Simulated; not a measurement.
# NiLu, r2SCAN: a self-consistent calculation at fixed positions

Program: an electronic-structure code (development build), plane waves with its own PAW datasets. The cell is a known structure type with other elements put in, at an estimated volume. It was generated, and needn't be a real material.

## Input

Lengths are in Å, energies in eV and positions fractional. Keys for the starting density, mixing and convergence are left out.

```yaml
crystal:
  lattice:
    - [3.253074, 0.0, 0.0]
    - [0.0, 3.253074, 0.0]
    - [0.0, 0.0, 3.253074]
  atoms:
    - { symbol: Ni, position: [0.0, 0.0, 0.0] }
    - { symbol: Lu, position: [0.5, 0.5, 0.5] }
kpoints:
  mp_grid: { grid: [6, 6, 6], shift: [0.5, 0.5, 0.5] }
magnetization:
  spin_polarized: false
scf:
  occupations: { method: fermi_dirac }
  lower_state_search: "off"
hamiltonian:
  pseudopotentials: { kind: paw }
  xc: r2scan
basis:
  ecutwfc: 500
```

## Result

- Free energy: -20589.8266 eV per cell, -10294.9133 eV per atom (its zero depends on the PAW datasets)
- Energy extrapolated to zero smearing: -20589.7900 eV per cell
- Valence electrons: 43
- k-points at the start of the run: 10
- Spin: not polarised

Electrons near each atom are the smooth valence density's integral over a sphere (radii in Å: Ni 1.38, Lu 1.40). The spheres may overlap, only waves up to 11 Å⁻¹ are summed, and the values aren't ionic charges.

| Atom | Electrons |
|---|---|
| Ni 1 | 17.67 |
| Lu 2 | 23.05 |

Long-wave Fourier components of the smooth valence density, as the integral over the cell of the density times exp(-iG·r), in electrons:

| h k l | d, Å | Re | Im |
|---|---|---|---|
| 0 0 1 | 3.253 | -3.79 | 0.00 |
| 0 1 0 | 3.253 | -3.79 | 0.00 |
| 1 0 0 | 3.253 | -3.79 | 0.00 |
| 0 1 1 | 2.300 | 25.9 | 0.00 |
| 0 1 -1 | 2.300 | 25.9 | 0.00 |
| 1 0 1 | 2.300 | 25.9 | 0.00 |
| 1 0 -1 | 2.300 | 25.9 | 0.00 |
| 1 1 0 | 2.300 | 25.9 | 0.00 |
| 1 -1 0 | 2.300 | 25.9 | 0.00 |
| 1 1 1 | 1.878 | -1.93 | 0.00 |
| 1 1 -1 | 1.878 | -1.93 | 0.00 |
| 1 -1 1 | 1.878 | -1.93 | 0.00 |
| 1 -1 -1 | 1.878 | -1.93 | 0.00 |
| 0 0 2 | 1.627 | 18.3 | 0.00 |

This state isn't known to be the ground state. Spin polarisation was switched off, and a magnetic state may lie much lower.
